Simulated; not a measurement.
# Rh3Ta, PBE: a self-consistent calculation at fixed positions

Program: an electronic-structure code (development build), plane waves with its own PAW datasets. The cell is a slab in vacuum. It was generated, and needn't be a real material.

## Input

Lengths are in Å, energies in eV and positions fractional. Keys for the starting density, mixing and convergence are left out.

```yaml
crystal:
  lattice:
    - [4.054075, 0.0, 0.0]
    - [0.112176, -3.821485, 0.0]
    - [0.0, 0.0, 10.912031]
  atoms:
    - { symbol: Rh, position: [0.429277, 0.530783, 0.279395] }
    - { symbol: Rh, position: [0.466319, 0.108297, 0.103245] }
    - { symbol: Rh, position: [0.959172, 0.453374, 0.087144] }
    - { symbol: Ta, position: [0.977747, 0.97905, 0.282904] }
kpoints:
  mp_grid: { grid: [5, 5, 1], shift: [0.0, 0.5, 0.0] }
magnetization:
  spin_polarized: false
scf:
  occupations: { method: fermi_dirac }
  lower_state_search: "off"
hamiltonian:
  pseudopotentials: { kind: paw }
  xc: pbe
basis:
  ecutwfc: 420
```

## Result

- Free energy: -29136.9668 eV per cell, -7284.2417 eV per atom (its zero depends on the PAW datasets)
- Energy extrapolated to zero smearing: -29136.8672 eV per cell
- Valence electrons: 64
- k-points at the start of the run: 13
- Spin: not polarised

Electrons near each atom are the smooth valence density's integral over a sphere (radii in Å: Rh 1.40, Ta 1.40). The spheres may overlap, only waves up to 11 Å⁻¹ are summed, and the values aren't ionic charges.

| Atom | Electrons |
|---|---|
| Rh 1 | 16.28 |
| Rh 2 | 16.28 |
| Rh 3 | 16.18 |
| Ta 4 | 10.93 |

Long-wave Fourier components of the smooth valence density, as its integral over the cell times exp(-iG·r), in electrons:

| h k l | d, Å | Re | Im |
|---|---|---|---|
| 0 0 1 | 10.912 | 21.5 | -46.4 |
| 0 0 2 | 5.456 | -12.5 | -17.8 |
| 1 0 0 | 4.052 | -3.52 | -3.93 |
| 0 1 0 | 3.821 | -6.65 | -8.06 |
| 1 0 1 | 3.799 | -3.09 | 5.80 |
| 1 0 -1 | 3.799 | 5.32 | -2.97 |
| 0 0 3 | 3.637 | 5.40 | -6.63 |
| 0 1 1 | 3.607 | -4.85 | -5.15 |
| 0 1 -1 | 3.607 | 1.45 | -14.4 |
| 1 0 2 | 3.253 | 6.84 | 4.26 |
| 1 0 -2 | 3.253 | 3.42 | 4.48 |
| 0 1 2 | 3.130 | -9.34 | -6.33 |
| 0 1 -2 | 3.130 | 12.1 | -6.01 |
| 1 1 0 | 2.822 | -2.17 | 3.37 |

This state isn't known to be the ground state.
